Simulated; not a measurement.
# As2Rh2LaHo, r2SCAN: a self-consistent calculation at fixed positions

Program: an electronic-structure code (development build), plane waves with its own PAW datasets. The cell is a crystal's, with a point defect. It was generated, and needn't be a real material.

## Input

Lengths are in Å, energies in eV and positions fractional. Keys for the starting density, mixing and convergence are left out.

```yaml
crystal:
  lattice:
    - [0.031101, 4.224723, -0.070169]
    - [4.188356, 0.031101, 0.006809]
    - [2.097573, 2.253184, -7.52587]
  atoms:
    - { symbol: As, position: [0.007943, 0.975516, 0.98096] }
    - { symbol: As, position: [0.703114, 0.249828, 0.524246] }
    - { symbol: Rh, position: [0.152093, 0.184205, 0.661069] }
    - { symbol: Rh, position: [0.915541, 0.451037, 0.168904] }
    - { symbol: La, position: [0.653791, 0.574523, 0.832776] }
    - { symbol: Ho, position: [0.37548, 0.877673, 0.325646] }
kpoints:
  mp_grid: { grid: [5, 5, 3], shift: [0.0, 0.0, 0.5] }
magnetization:
  spin_polarized: false
scf:
  occupations: { method: gaussian, width: 0.193 }
  lower_state_search: standard
hamiltonian:
  pseudopotentials: { kind: paw }
  xc: r2scan
basis:
  ecutwfc: 500
```

## Result

- Free energy: -40158.4723 eV per cell, -6693.0787 eV per atom (its zero depends on the PAW datasets)
- Energy extrapolated to zero smearing: -40158.3097 eV per cell
- Valence electrons: 96
- k-points at the start of the run: 38
- Spin: not polarised

Electrons near each atom are the smooth valence density's integral over a sphere (radii in Å: As 1.40, Rh 1.40, La 1.40, Ho 1.40). The spheres may overlap, only waves up to 11 Å⁻¹ are summed, and the values aren't ionic charges.

| Atom | Electrons |
|---|---|
| As 1 | 14.46 |
| As 2 | 14.46 |
| Rh 3 | 16.62 |
| Rh 4 | 16.36 |
| La 5 | 8.25 |
| Ho 6 | 18.79 |

Long-wave Fourier components of the smooth valence density, as its integral over the cell times exp(-iG·r), in electrons:

| h k l | d, Å | Re | Im |
|---|---|---|---|
| 0 0 1 | 7.491 | -4.86 | -5.79 |
| 1 0 1 | 4.100 | 19.2 | 9.39 |
| 0 1 0 | 4.037 | 10.6 | -12.2 |
| 0 1 1 | 4.030 | 10.6 | 16.1 |
| 1 0 0 | 4.029 | 12.5 | 0.43 |
| 0 0 2 | 3.745 | -1.79 | -5.50 |
| 1 0 2 | 3.279 | 11.1 | -7.30 |
| 0 1 -1 | 3.215 | -18.3 | 10.2 |
| 0 1 2 | 3.203 | -15.6 | 3.66 |
| 1 0 -1 | 3.173 | 18.6 | -0.98 |
| 1 1 1 | 2.996 | -8.08 | 8.31 |
| 1 -1 0 | 2.952 | -9.70 | -7.16 |
| 1 1 2 | 2.802 | 23.7 | 30.7 |
| 1 -1 1 | 2.771 | 13.9 | 28.5 |

This state isn't known to be the ground state.
